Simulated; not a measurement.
# C2OF6, r2SCAN: a self-consistent calculation at fixed positions

Program: an electronic-structure code (development build), plane waves with its own PAW datasets. The system is an isolated atom, molecule or cluster in a periodic box.

## Input

Lengths are in Å, energies in eV and positions fractional. Keys for the starting density, mixing and convergence are left out.

```yaml
crystal:
  lattice:
    - [14.942529, 0.0, 0.0]
    - [0.0, 15.52883, 0.0]
    - [0.0, 0.0, 15.192558]
  atoms:
    - { symbol: C, position: [0.523780193, 0.540106185, 0.440041847] }
    - { symbol: O, position: [0.546524932, 0.477433061, 0.498870921] }
    - { symbol: C, position: [0.482799405, 0.45175962, 0.551365838] }
    - { symbol: F, position: [0.599553721, 0.561828109, 0.398540724] }
    - { symbol: F, position: [0.512077555, 0.614672841, 0.494463749] }
    - { symbol: F, position: [0.459367084, 0.531133889, 0.393855989] }
    - { symbol: F, position: [0.49195225, 0.385327159, 0.606144011] }
    - { symbol: F, position: [0.445360102, 0.514762736, 0.604036969] }
    - { symbol: F, position: [0.400446279, 0.41913491, 0.504191023] }
kpoints:
  mp_grid: { grid: [1, 1, 1], shift: [0.0, 0.0, 0.0] }
magnetization:
  spin_polarized: false
scf:
  occupations: { method: gaussian, width: 0.0586 }
  lower_state_search: "off"
hamiltonian:
  pseudopotentials: { kind: paw }
  xc: r2scan
basis:
  ecutwfc: 500
```

## Result

- Free energy: -5925.1352 eV per cell, -658.3484 eV per atom (its zero depends on the PAW datasets)
- Energy extrapolated to zero smearing: -5925.1352 eV per cell
- Valence electrons: 56
- k-points at the start of the run: 1
- Spin: not polarised

Electrons near each atom are the smooth valence density's integral over a sphere (radii in Å: C 1.06, O 0.95, F 0.96). The spheres may overlap, only waves up to 11 Å⁻¹ are summed, and the values aren't ionic charges.

| Atom | Electrons |
|---|---|
| C 1 | 6.45 |
| O 2 | 6.18 |
| C 3 | 5.63 |
| F 4 | 6.89 |
| F 5 | 6.82 |
| F 6 | 7.04 |
| F 7 | 6.88 |
| F 8 | 6.84 |
| F 9 | 6.75 |

Long-wave Fourier components of the smooth valence density, as its integral over the cell times exp(-iG·r), in electrons:

| h k l | d, Å | Re | Im |
|---|---|---|---|
| 0 1 0 | 15.529 | -49.8 | 0.23 |
| 0 0 1 | 15.193 | -49.0 | -0.12 |
| 1 0 0 | 14.943 | -51.5 | -2.12 |
| 0 1 1 | 10.860 | 49.2 | 0.51 |
| 0 1 -1 | 10.860 | 37.8 | -1.06 |
| 1 1 0 | 10.767 | 42.2 | 1.57 |
| 1 -1 0 | 10.767 | 49.4 | 2.24 |
| 1 0 1 | 10.653 | 48.5 | 1.46 |
| 1 0 -1 | 10.653 | 41.6 | 2.51 |
| 1 1 1 | 8.785 | -45.1 | -0.79 |
| 1 1 -1 | 8.785 | -28.2 | -1.73 |
| 1 -1 1 | 8.785 | -41.1 | -3.08 |
| 1 -1 -1 | 8.785 | -45.4 | -1.37 |
| 0 2 0 | 7.764 | 34.2 | -0.91 |

This state isn't known to be the ground state.
